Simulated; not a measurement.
# As2Rh2La2, r2SCAN +U with spin-orbit coupling: a self-consistent calculation at fixed positions

Program: an electronic-structure code (development build), plane waves with its own PAW datasets. The cell matches entry 1532308 of the Crystallography Open Database, at 1.035 times its volume per atom.

## Input

Lengths are in Å, energies in eV and positions fractional. Keys for the starting density, mixing and convergence are left out.

```yaml
crystal:
  lattice:
    - [0.0, 4.235338, 0.0]
    - [4.235338, 0.0, 0.0]
    - [2.117669, 2.117669, -7.561297]
  atoms:
    - { symbol: As, position: [0.0, 0.0, 0.0] }
    - { symbol: As, position: [0.75, 0.25, 0.5] }
    - { symbol: Rh, position: [0.16511, 0.16511, 0.66978] }
    - { symbol: Rh, position: [0.91511, 0.41511, 0.16978] }
    - { symbol: La, position: [0.5808, 0.5808, 0.8384] }
    - { symbol: La, position: [0.3308, 0.8308, 0.3384] }
kpoints:
  mp_grid: { grid: [5, 5, 3], shift: [0.5, 0.5, 0.5] }
magnetization:
  noncollinear: true
  spin_orbit: true
scf:
  occupations: { method: fermi_dirac }
hamiltonian:
  pseudopotentials: { kind: paw_fr }
  xc: r2scan
  hubbard:
    projectors: all-electron-ortho-atomic
    sites: [{ species: La, l: f, u_eff: 4.37 }]
basis:
  ecutwfc: 500
```

## Result

- Free energy: -35048.3712 eV per cell, -5841.3952 eV per atom (its zero depends on the PAW datasets)
- Energy extrapolated to zero smearing: -35048.3187 eV per cell
- Valence electrons: 86
- k-points at the start of the run: 24
- Spin: spinor wavefunctions, with every site's spin moment under 0.01 μB

Electrons near each atom are the smooth valence density's integral over a sphere (radii in Å: As 1.40, Rh 1.40, La 1.40). The spheres may overlap, only waves up to 11 Å⁻¹ are summed, and the values aren't ionic charges.

| Atom | Electrons |
|---|---|
| As 1 | 14.38 |
| As 2 | 14.38 |
| Rh 3 | 16.42 |
| Rh 4 | 16.42 |
| La 5 | 8.12 |
| La 6 | 8.12 |

Eigenvalues of the Hubbard occupation matrices (spin and orbital together):

- La 5 4f: 0.01 0.01 0.01 0.01 0.01 0.01 0.01 0.01 0.01 0.01 0.01 0.01 0.01 0.01
- La 6 4f: 0.01 0.01 0.01 0.01 0.01 0.01 0.01 0.01 0.01 0.01 0.01 0.01 0.01 0.01

Long-wave Fourier components of the smooth valence density, as its integral over the cell times exp(-iG·r), in electrons:

| h k l | d, Å | Re | Im |
|---|---|---|---|
| 0 1 0 | 4.078 | 4.94 | -21.8 |
| 0 1 1 | 4.078 | 4.94 | 21.8 |
| 1 0 0 | 4.078 | 21.8 | 4.94 |
| 1 0 1 | 4.078 | 21.8 | -4.94 |
| 0 0 2 | 3.781 | 4.63 | -11.5 |
| 0 1 2 | 3.243 | -5.20 | -3.03 |
| 0 1 -1 | 3.243 | -5.20 | 3.03 |
| 1 0 2 | 3.243 | 3.03 | -5.20 |
| 1 0 -1 | 3.243 | 3.03 | 5.20 |
| 1 1 0 | 2.784 | 13.0 | -23.4 |
| 1 1 2 | 2.784 | 13.0 | 23.4 |
| 1 -1 1 | 2.784 | 13.0 | 23.4 |
| 1 -1 -1 | 2.784 | 13.0 | -23.4 |
| 0 1 3 | 2.461 | 24.2 | 5.57 |

This state isn't known to be the ground state.
